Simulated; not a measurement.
# Co4C2S2, r2SCAN with spin-orbit coupling: a self-consistent calculation at fixed positions

Program: an electronic-structure code (development build), plane waves with its own PAW datasets. The cell is a known structure type with other elements put in, at an estimated volume. It was generated, and needn't be a real material.

## Input

Lengths are in Å, energies in eV and positions fractional. Keys for the starting density, mixing and convergence are left out.

```yaml
crystal:
  lattice:
    - [1.532906, 2.655069, 0.0]
    - [-1.532906, 2.655069, 0.0]
    - [0.0, 0.0, 10.696912]
  atoms:
    - { symbol: Co, position: [0.33333, 0.33334, 0.099], spin: 3, spin_axis: [0.5, 0.86603, 0.0] }
    - { symbol: Co, position: [0.66666, 0.66667, 0.599], spin: 3, spin_axis: [0.5, 0.86603, 0.0] }
    - { symbol: Co, position: [0.33333, 0.33334, 0.401], spin: 3, spin_axis: [0.5, 0.86603, 0.0] }
    - { symbol: Co, position: [0.66667, 0.66667, 0.901], spin: 3, spin_axis: [0.5, 0.86603, 0.0] }
    - { symbol: C, position: [0.0, 0.0, 0.0] }
    - { symbol: C, position: [0.0, 0.0, 0.5] }
    - { symbol: S, position: [0.66667, 0.66666, 0.25] }
    - { symbol: S, position: [0.33334, 0.33333, 0.75] }
kpoints:
  mp_grid: { grid: [7, 7, 2], shift: [0.0, 0.0, 0.5] }
magnetization:
  noncollinear: true
  spin_orbit: true
scf:
  occupations: { method: fermi_dirac, width: 0.0412 }
hamiltonian:
  pseudopotentials: { kind: paw_fr }
  xc: r2scan
basis:
  ecutwfc: 500
```

## Result

- Free energy: -22832.0635 eV per cell, -2854.0079 eV per atom (its zero depends on the PAW datasets)
- Energy extrapolated to zero smearing: -22832.0493 eV per cell
- Valence electrons: 88
- k-points at the start of the run: 49
- Spin: spinor wavefunctions
- Total spin moment of the cell: about (1.2, 2.1, 0.0) μB

Electrons near each atom are the smooth valence density's integral over a sphere (radii in Å: Co 1.39, C 1.06, S 1.32). The spheres may overlap, only waves up to 11 Å⁻¹ are summed, and the values aren't ionic charges. The spin moments are the program's own, under a smooth weight round each atom that overlaps its neighbours', so an atom can show some of a neighbour's spin and they needn't add up to the total.

| Atom | Electrons | Spin moment (x, y, z), μB |
|---|---|---|
| Co 1 | 17.04 | 0.30, 0.52, 0.00 |
| Co 2 | 17.04 | 0.30, 0.52, 0.00 |
| Co 3 | 17.04 | 0.30, 0.52, 0.00 |
| Co 4 | 17.04 | 0.30, 0.52, 0.00 |
| C 5 | 3.71 | 0.02, 0.03, 0.00 |
| C 6 | 3.71 | 0.02, 0.03, 0.00 |
| S 7 | 5.56 | 0.03, 0.05, 0.00 |
| S 8 | 5.56 | 0.03, 0.05, 0.00 |

Long-wave Fourier components of the smooth valence density, as its integral over the cell times exp(-iG·r), in electrons:

| h k l | d, Å | Re | Im |
|---|---|---|---|
| 0 0 2 | 5.348 | 17.2 | 0.00 |
| 0 0 4 | 2.674 | -29.2 | 0.00 |
| 0 1 0 | 2.655 | -21.6 | 0.00 |
| 1 0 0 | 2.655 | -21.6 | 0.00 |
| 1 1 0 | 2.655 | -21.6 | 0.00 |
| 0 1 1 | 2.577 | -20.0 | 0.00 |
| 0 1 -1 | 2.577 | 20.0 | 0.00 |
| 1 0 1 | 2.577 | -20.0 | 0.00 |
| 1 0 -1 | 2.577 | 20.0 | 0.00 |
| 1 1 1 | 2.577 | 20.0 | 0.00 |
| 1 1 -1 | 2.577 | -20.0 | 0.00 |
| 0 1 2 | 2.378 | -2.17 | 0.00 |
| 0 1 -2 | 2.378 | -2.17 | 0.00 |
| 1 0 2 | 2.378 | -2.17 | 0.00 |

A later search on this cell and these settings reached a state 4.1 meV per atom lower, so the state above isn't the ground state.
